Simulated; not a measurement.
# Dy2Rb2Se6Zn2, PBE: a self-consistent calculation at fixed positions

Program: an electronic-structure code (development build), plane waves with its own PAW datasets. The cell is a known structure type with other elements put in, then strained and with its atoms displaced. It was generated, and needn't be a real material.

## Input

Lengths are in Å, energies in eV and positions fractional. Keys for the starting density, mixing and convergence are left out.

```yaml
crystal:
  lattice:
    - [3.921695, 0.026354, 0.061559]
    - [1.910519, -7.677772, 0.030169]
    - [-0.162689, -0.000846, -10.43741]
  atoms:
    - { symbol: Dy, position: [0.00294, 0.005861, 0.99932] }
    - { symbol: Dy, position: [0.987604, 0.991803, 0.49609] }
    - { symbol: Rb, position: [0.719291, 0.513463, 0.736882] }
    - { symbol: Rb, position: [0.289226, 0.466649, 0.246361] }
    - { symbol: Se, position: [0.387249, 0.24787, 0.954772] }
    - { symbol: Se, position: [0.62916, 0.769177, 0.434302] }
    - { symbol: Se, position: [0.606665, 0.755358, 0.055774] }
    - { symbol: Se, position: [0.399588, 0.253301, 0.547339] }
    - { symbol: Se, position: [0.074635, 0.916534, 0.745647] }
    - { symbol: Se, position: [0.976635, 0.118812, 0.255641] }
    - { symbol: Zn, position: [0.471613, 0.081162, 0.734866] }
    - { symbol: Zn, position: [0.557125, 0.918962, 0.262057] }
kpoints:
  mp_grid: { grid: [5, 3, 2], shift: [0.0, 0.5, 0.5] }
magnetization:
  spin_polarized: false
scf:
  occupations: { method: fermi_dirac }
  lower_state_search: "off"
hamiltonian:
  pseudopotentials: { kind: paw }
  xc: pbe
basis:
  ecutwfc: 420
```

## Result

- Free energy: -67204.8485 eV per cell, -5600.4040 eV per atom (its zero depends on the PAW datasets)
- Energy extrapolated to zero smearing: -67204.0860 eV per cell
- Valence electrons: 178
- k-points at the start of the run: 15
- Spin: not polarised

Electrons near each atom are the smooth valence density's integral over a sphere (radii in Å: Dy 1.40, Rb 1.40, Se 1.40, Zn 1.40). The spheres may overlap, only waves up to 11 Å⁻¹ are summed, and the values aren't ionic charges.

| Atom | Electrons |
|---|---|
| Dy 1 | 17.97 |
| Dy 2 | 18.12 |
| Rb 3 | 7.47 |
| Rb 4 | 7.46 |
| Se 5 | 15.08 |
| Se 6 | 15.36 |
| Se 7 | 15.07 |
| Se 8 | 15.11 |
| Se 9 | 15.33 |
| Se 10 | 15.22 |
| Zn 11 | 11.57 |
| Zn 12 | 11.68 |

Long-wave Fourier components of the smooth valence density, as its integral over the cell times exp(-iG·r), in electrons:

| h k l | d, Å | Re | Im |
|---|---|---|---|
| 0 0 1 | 10.434 | -2.98 | -3.10 |
| 0 1 0 | 7.690 | 67.0 | -3.53 |
| 0 1 -1 | 6.191 | -13.1 | -1.49 |
| 0 1 1 | 6.190 | 7.90 | -0.46 |
| 0 0 2 | 5.217 | 15.5 | 0.34 |
| 0 1 -2 | 4.317 | 8.03 | -2.80 |
| 0 1 2 | 4.317 | 3.90 | 3.19 |
| 0 2 0 | 3.845 | 6.77 | 4.12 |
| 1 0 0 | 3.811 | -5.65 | 0.08 |
| 1 1 0 | 3.787 | 0.95 | -0.93 |
| 1 0 -1 | 3.615 | -12.6 | -3.20 |
| 0 2 -1 | 3.608 | 0.83 | -11.9 |
| 0 2 1 | 3.608 | -4.69 | 2.27 |
| 1 1 -1 | 3.595 | 14.6 | -9.79 |

This state isn't known to be the ground state.
